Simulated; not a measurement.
# NaScO2, a composed functional: a self-consistent calculation at fixed positions

Program: an electronic-structure code (development build), plane waves with its own PAW datasets. The cell is strained, with displaced atoms. It was generated, and needn't be a real material.

## Input

Lengths are in Å, energies in eV and positions fractional. Keys for the starting density, mixing and convergence are left out.

```yaml
crystal:
  lattice:
    - [3.132735, -0.018951, 0.004122]
    - [-1.582779, 2.698544, 0.007187]
    - [0.018002, -1.774417, 5.322117]
  atoms:
    - { symbol: Na, position: [0.489317, 0.031452, 0.500556] }
    - { symbol: Sc, position: [0.977786, 0.933896, 0.977343] }
    - { symbol: O, position: [0.243362, 0.526651, 0.787964] }
    - { symbol: O, position: [0.740532, 0.4437, 0.210532] }
kpoints:
  mp_grid: { grid: [5, 5, 2], shift: [0, 0, 0] }
magnetization:
  spin_polarized: false
scf:
  occupations: { method: fermi_dirac }
hamiltonian:
  pseudopotentials: { kind: paw }
  xc: { exchange: pbesol, correlation: pbesol, exx: { coeff: 0.385 } }
basis:
  ecutwfc: 420
```

## Result

The hybrid ran on the mesh above. Its free energy and density were then corrected to a 7×7×4 mesh, by adding the change that a PBEsol run showed between the two meshes.

- Free energy: -4738.1210 eV per cell, -1184.5302 eV per atom (its zero depends on the PAW datasets)
- Valence electrons: 32
- k-points at the start of the run: 26
- Spin: not polarised

Electrons near each atom are the smooth valence density's integral over a sphere (radii in Å: Na 1.40, Sc 1.40, O 0.95). The spheres may overlap, only waves up to 11 Å⁻¹ are summed, and the values aren't ionic charges.

| Atom | Electrons |
|---|---|
| Na 1 | 8.57 |
| Sc 2 | 10.11 |
| O 3 | 5.84 |
| O 4 | 5.75 |

Long-wave Fourier components of the smooth valence density, as the integral over the cell of the density times exp(-iG·r), in electrons:

| h k l | d, Å | Re | Im |
|---|---|---|---|
| 0 0 1 | 5.328 | 3.46 | 1.21 |
| 1 -1 0 | 2.683 | -2.86 | -3.10 |
| 0 0 2 | 2.664 | 4.31 | 1.49 |
| 1 0 0 | 2.658 | -0.86 | 0.33 |
| 0 1 -1 | 2.649 | -0.70 | 2.76 |
| 1 -1 1 | 2.575 | 3.23 | 1.19 |
| 0 1 0 | 2.554 | 3.21 | 0.23 |
| 1 0 -1 | 2.547 | 3.70 | 0.06 |
| 1 -1 -1 | 2.251 | 16.2 | -0.65 |
| 1 0 1 | 2.239 | 17.2 | 2.06 |
| 0 1 -2 | 2.224 | 17.1 | 0.08 |
| 1 -1 2 | 2.071 | -2.56 | -1.33 |
| 0 1 1 | 2.065 | -4.85 | 3.02 |
| 1 0 -2 | 2.054 | -4.20 | -1.11 |

This state isn't known to be the ground state.
